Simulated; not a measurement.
# Cd6Se4Rb2, PBE: a self-consistent calculation at fixed positions

Program: an electronic-structure code (development build), plane waves with its own PAW datasets. The cell is a known structure type with other elements put in, at an estimated volume. It was generated, and needn't be a real material.

## Input

Lengths are in Å, energies in eV and positions fractional. Keys for the starting density, mixing and convergence are left out.

```yaml
crystal:
  lattice:
    - [0.0, 4.489399, 0.0]
    - [8.482692, -2.244699, 0.0]
    - [3.657072, 0.0, -8.244877]
  atoms:
    - { symbol: Cd, position: [0.0568, 0.1136, 0.601] }
    - { symbol: Cd, position: [0.9432, 0.8864, 0.399] }
    - { symbol: Se, position: [0.5192, 0.0384, 0.7801] }
    - { symbol: Se, position: [0.4808, 0.9616, 0.2199] }
    - { symbol: Cd, position: [0.5922, 0.1844, 0.3559] }
    - { symbol: Cd, position: [0.4078, 0.8156, 0.6441] }
    - { symbol: Cd, position: [0.6891, 0.3782, 0.5587] }
    - { symbol: Cd, position: [0.3109, 0.6218, 0.4413] }
    - { symbol: Se, position: [0.1993, 0.3986, 0.3029] }
    - { symbol: Se, position: [0.8007, 0.6014, 0.6971] }
    - { symbol: Rb, position: [0.1358, 0.2716, 0.9531] }
    - { symbol: Rb, position: [0.8642, 0.7284, 0.0469] }
kpoints:
  mp_grid: { grid: [4, 3, 3], shift: [0.0, 0.0, 0.5] }
magnetization:
  spin_polarized: false
scf:
  occupations: { method: gaussian, width: 0.0108 }
  lower_state_search: "off"
hamiltonian:
  pseudopotentials: { kind: paw }
  xc: pbe
basis:
  ecutwfc: 420
```

## Result

- Free energy: -77940.1681 eV per cell, -6495.0140 eV per atom (its zero depends on the PAW datasets)
- Energy extrapolated to zero smearing: -77940.1678 eV per cell
- Valence electrons: 202
- k-points at the start of the run: 19
- Spin: not polarised

Electrons near each atom are the smooth valence density's integral over a sphere (radii in Å: Cd 1.40, Se 1.40, Rb 1.40). The spheres may overlap, only waves up to 11 Å⁻¹ are summed, and the values aren't ionic charges.

| Atom | Electrons |
|---|---|
| Cd 1 | 18.78 |
| Cd 2 | 18.78 |
| Se 3 | 15.06 |
| Se 4 | 15.06 |
| Cd 5 | 18.76 |
| Cd 6 | 18.76 |
| Cd 7 | 18.82 |
| Cd 8 | 18.82 |
| Se 9 | 15.01 |
| Se 10 | 15.01 |
| Rb 11 | 7.46 |
| Rb 12 | 7.46 |

Long-wave Fourier components of the smooth valence density, as its integral over the cell times exp(-iG·r), in electrons:

| h k l | d, Å | Re | Im |
|---|---|---|---|
| 0 0 1 | 8.245 | -77.7 | 0.00 |
| 0 1 0 | 7.754 | 19.1 | 0.00 |
| 0 1 1 | 7.321 | -3.98 | 0.00 |
| 0 1 -1 | 4.766 | 12.4 | 0.00 |
| 0 1 2 | 4.467 | -9.47 | 0.00 |
| 1 0 0 | 4.312 | -18.9 | 0.00 |
| 1 -1 0 | 4.312 | -18.9 | 0.00 |
| 0 2 1 | 4.231 | 22.8 | 0.00 |
| 0 0 2 | 4.122 | -9.19 | 0.00 |
| 1 0 1 | 4.011 | -10.8 | 0.00 |
| 1 -1 -1 | 4.011 | -10.8 | 0.00 |
| 0 2 0 | 3.877 | 3.94 | 0.00 |
| 0 2 2 | 3.660 | -25.2 | 0.00 |
| 1 0 -1 | 3.656 | 16.1 | 0.00 |

This state isn't known to be the ground state.
